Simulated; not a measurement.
# Cl6F3B3, a composed functional: a self-consistent calculation at fixed positions

Program: an electronic-structure code (development build), plane waves with its own PAW datasets. The cell is a known structure type with other elements put in, then strained and with its atoms displaced. It was generated, and needn't be a real material.

## Input

Lengths are in Å, energies in eV and positions fractional. Keys for the starting density, mixing and convergence are left out.

```yaml
crystal:
  lattice:
    - [4.335435, 2.507027, 3.366132]
    - [-4.329202, 2.502445, 3.361519]
    - [-0.000852, -5.012612, 3.366156]
  atoms:
    - { symbol: Cl, position: [0.407091, 0.843499, 0.733884] }
    - { symbol: Cl, position: [0.737465, 0.418818, 0.828975] }
    - { symbol: Cl, position: [0.869919, 0.722968, 0.409263] }
    - { symbol: F, position: [0.800151, 0.083332, 0.090401] }
    - { symbol: F, position: [0.112388, 0.815284, 0.079325] }
    - { symbol: F, position: [0.058465, 0.129302, 0.827865] }
    - { symbol: Cl, position: [0.582074, 0.12873, 0.240992] }
    - { symbol: Cl, position: [0.260596, 0.595285, 0.131202] }
    - { symbol: Cl, position: [0.13121, 0.261905, 0.591619] }
    - { symbol: B, position: [0.162341, 0.933523, 0.867248] }
    - { symbol: B, position: [0.849228, 0.201624, 0.956585] }
    - { symbol: B, position: [0.937615, 0.889169, 0.195458] }
kpoints:
  mp_grid: { grid: [3, 3, 3], shift: [0.5, 0.0, 0.0] }
magnetization:
  spin_polarized: false
scf:
  occupations: { method: fermi_dirac }
  lower_state_search: "off"
hamiltonian:
  pseudopotentials: { kind: paw }
  xc: { exchange: r2scan, correlation: pbesol }
basis:
  ecutwfc: 500
```

## Result

- Free energy: -9403.0725 eV per cell, -783.5894 eV per atom (its zero depends on the PAW datasets)
- Energy extrapolated to zero smearing: -9402.9627 eV per cell
- Valence electrons: 72
- k-points at the start of the run: 14
- Spin: not polarised

Electrons near each atom are the smooth valence density's integral over a sphere (radii in Å: Cl 1.28, F 0.96, B 1.15). The spheres may overlap, only waves up to 11 Å⁻¹ are summed, and the values aren't ionic charges.

| Atom | Electrons |
|---|---|
| Cl 1 | 6.30 |
| Cl 2 | 6.39 |
| Cl 3 | 6.36 |
| F 4 | 7.30 |
| F 5 | 7.11 |
| F 6 | 7.05 |
| Cl 7 | 6.77 |
| Cl 8 | 6.70 |
| Cl 9 | 6.56 |
| B 10 | 4.09 |
| B 11 | 5.77 |
| B 12 | 4.14 |

Long-wave Fourier components of the smooth valence density, as its integral over the cell times exp(-iG·r), in electrons:

| h k l | d, Å | Re | Im |
|---|---|---|---|
| 0 0 1 | 6.031 | 14.9 | -0.15 |
| 1 0 0 | 6.027 | 14.4 | -0.44 |
| 0 1 0 | 6.019 | 12.8 | -1.05 |
| 1 0 -1 | 4.340 | -1.51 | -1.13 |
| 0 1 -1 | 4.336 | -1.40 | 1.40 |
| 1 -1 0 | 4.332 | -4.43 | 1.99 |
| 1 0 1 | 4.190 | 9.90 | 2.05 |
| 1 1 0 | 4.189 | 12.5 | 0.73 |
| 0 1 1 | 4.188 | 13.9 | -1.47 |
| 1 1 -1 | 3.522 | -6.28 | 4.73 |
| 1 -1 -1 | 3.519 | -5.24 | -3.21 |
| 1 -1 1 | 3.518 | -8.68 | 6.49 |
| 1 1 1 | 3.365 | 44.3 | 2.89 |
| 0 0 2 | 3.015 | -4.09 | -5.29 |

This state isn't known to be the ground state.
